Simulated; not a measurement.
# Fe4NPt3Mn, PBE: a self-consistent calculation at fixed positions

Program: an electronic-structure code (development build), plane waves with its own PAW datasets. The cell is a stack of two films. It was generated, and needn't be a real material.

## Input

Lengths are in Å, energies in eV and positions fractional. Keys for the starting density, mixing and convergence are left out.

```yaml
crystal:
  lattice:
    - [3.854338, 0.001987, -0.003851]
    - [0.001987, 3.85743, 0.001691]
    - [-0.00851, 0.003736, 8.503263]
  atoms:
    - { symbol: Fe, position: [0.324738, 0.757236, 0.171478], spin: 4.0 }
    - { symbol: Fe, position: [0.785158, 0.747092, 0.377572], spin: 4.0 }
    - { symbol: Fe, position: [0.314667, 0.224861, 0.376117], spin: 4.0 }
    - { symbol: Fe, position: [0.795383, 0.236635, 0.172351], spin: 4.0 }
    - { symbol: "N", position: [0.05975, 0.491856, 0.063139], spin: 0.0 }
    - { symbol: Pt, position: [0.840533, 0.439525, 0.599476], spin: 0.0 }
    - { symbol: Pt, position: [0.337208, 0.42448, 0.833473], spin: 0.0 }
    - { symbol: Pt, position: [0.827327, 0.937925, 0.842178], spin: 0.0 }
    - { symbol: Mn, position: [0.338393, 0.922579, 0.599839], spin: -4.5 }
kpoints:
  mp_grid: { grid: [5, 5, 2], shift: [0.5, 0.0, 0.0] }
magnetization:
  spin_polarized: true
scf:
  occupations: { method: fermi_dirac }
hamiltonian:
  pseudopotentials: { kind: paw }
  xc: pbe
basis:
  ecutwfc: 420
```

## Result

- Free energy: -59770.7752 eV per cell, -6641.1972 eV per atom (its zero depends on the PAW datasets)
- Energy extrapolated to zero smearing: -59770.6271 eV per cell
- Valence electrons: 138
- k-points at the start of the run: 26
- Spin: collinear
- Total spin moment of the cell: about 5.2 μB

Electrons near each atom are the smooth valence density's integral over a sphere (radii in Å: Fe 1.40, N 1.02, Pt 1.40, Mn 1.40). The spheres may overlap, only waves up to 11 Å⁻¹ are summed, and the values aren't ionic charges. The spin moments are the program's own, from other spheres that don't overlap.

| Atom | Electrons | Spin moment, μB |
|---|---|---|
| Fe 1 | 16.17 | 1.70 |
| Fe 2 | 15.89 | 2.62 |
| Fe 3 | 15.74 | 2.38 |
| Fe 4 | 16.26 | 1.52 |
| N 5 | 4.99 | -0.12 |
| Pt 6 | 17.17 | 0.09 |
| Pt 7 | 17.00 | -0.07 |
| Pt 8 | 16.92 | -0.06 |
| Mn 9 | 14.50 | -3.15 |

Long-wave Fourier components of the smooth valence density, as its integral over the cell times exp(-iG·r), in electrons:

| h k l | d, Å | Re | Im |
|---|---|---|---|
| 0 0 1 | 8.503 | -10.6 | -3.22 |
| 0 0 2 | 4.252 | -15.7 | 1.56 |
| 0 1 0 | 3.857 | -1.65 | -0.37 |
| 1 0 0 | 3.854 | -0.75 | 1.66 |
| 0 1 1 | 3.514 | -1.45 | -3.08 |
| 1 0 -1 | 3.513 | 2.86 | -3.15 |
| 0 1 -1 | 3.512 | -2.36 | 0.85 |
| 1 0 1 | 3.508 | 3.27 | 0.32 |
| 1 0 -2 | 2.858 | 5.46 | 2.81 |
| 0 1 2 | 2.858 | -1.39 | 5.35 |
| 0 1 -2 | 2.856 | -3.74 | -3.01 |
| 1 0 2 | 2.853 | 2.48 | -3.30 |
| 0 0 3 | 2.834 | -20.0 | 4.19 |
| 1 1 0 | 2.728 | -4.84 | -1.50 |

This state isn't known to be the ground state.
